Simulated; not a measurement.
# ZrRb2Cl5Be, PBE: a self-consistent calculation at fixed positions

Program: an electronic-structure code (development build), plane waves with its own PAW datasets. The cell is a crystal's, with a point defect. It was generated, and needn't be a real material.

## Input

Lengths are in Å, energies in eV and positions fractional. Keys for the starting density, mixing and convergence are left out.

```yaml
crystal:
  lattice:
    - [-0.004504, 5.070757, 5.088219]
    - [5.050046, 0.020879, 5.062836]
    - [5.069627, 5.064955, 0.001298]
  atoms:
    - { symbol: Zr, position: [0.002151, 0.99292, 0.995862] }
    - { symbol: Rb, position: [0.226272, 0.272699, 0.241151] }
    - { symbol: Rb, position: [0.743023, 0.746813, 0.756719] }
    - { symbol: Cl, position: [0.768661, 0.241331, 0.227667] }
    - { symbol: Cl, position: [0.253581, 0.754308, 0.233417] }
    - { symbol: Cl, position: [0.250464, 0.783038, 0.73824] }
    - { symbol: Be, position: [0.754046, 0.228485, 0.769671] }
    - { symbol: Cl, position: [0.234756, 0.243527, 0.763969] }
    - { symbol: Cl, position: [0.769961, 0.757197, 0.225112] }
kpoints:
  mp_grid: { grid: [3, 3, 3], shift: [0.5, 0.5, 0.5] }
magnetization:
  spin_polarized: false
scf:
  occupations: { method: methfessel_paxton, width: 0.0188 }
hamiltonian:
  pseudopotentials: { kind: paw }
  xc: pbe
total_charge: -2
basis:
  ecutwfc: 420
```

## Result

- Free energy: -16207.7179 eV per cell, -1800.8575 eV per atom (its zero depends on the PAW datasets)
- Energy extrapolated to zero smearing: -16207.7179 eV per cell
- Valence electrons: 69
- k-points at the start of the run: 14
- Spin: not polarised

Electrons near each atom are the smooth valence density's integral over a sphere (radii in Å: Zr 1.40, Rb 1.40, Cl 1.28, Be 1.31). The spheres may overlap, only waves up to 11 Å⁻¹ are summed, and the values aren't ionic charges.

| Atom | Electrons |
|---|---|
| Zr 1 | 10.50 |
| Rb 2 | 7.49 |
| Rb 3 | 7.48 |
| Cl 4 | 6.33 |
| Cl 5 | 6.32 |
| Cl 6 | 6.35 |
| Be 7 | 1.57 |
| Cl 8 | 6.33 |
| Cl 9 | 6.35 |

Long-wave Fourier components of the smooth valence density, as its integral over the cell times exp(-iG·r), in electrons:

| h k l | d, Å | Re | Im |
|---|---|---|---|
| 1 0 0 | 5.862 | 12.3 | -4.37 |
| 1 1 1 | 5.855 | 11.4 | -3.76 |
| 0 0 1 | 5.853 | 13.0 | -3.86 |
| 0 1 0 | 5.823 | 10.9 | 4.61 |
| 1 1 0 | 5.075 | 3.16 | -1.66 |
| 0 1 1 | 5.062 | 3.27 | 1.83 |
| 1 0 1 | 5.057 | 11.4 | -0.58 |
| 1 0 -1 | 3.592 | 5.20 | 2.03 |
| 2 1 1 | 3.592 | 11.9 | 0.97 |
| 1 1 2 | 3.583 | 12.0 | 0.45 |
| 1 2 1 | 3.575 | 5.04 | 1.52 |
| 0 1 -1 | 3.573 | 11.9 | -1.63 |
| 1 -1 0 | 3.572 | 11.9 | 1.20 |
| 2 1 0 | 3.066 | 3.66 | -2.99 |

This state isn't known to be the ground state.
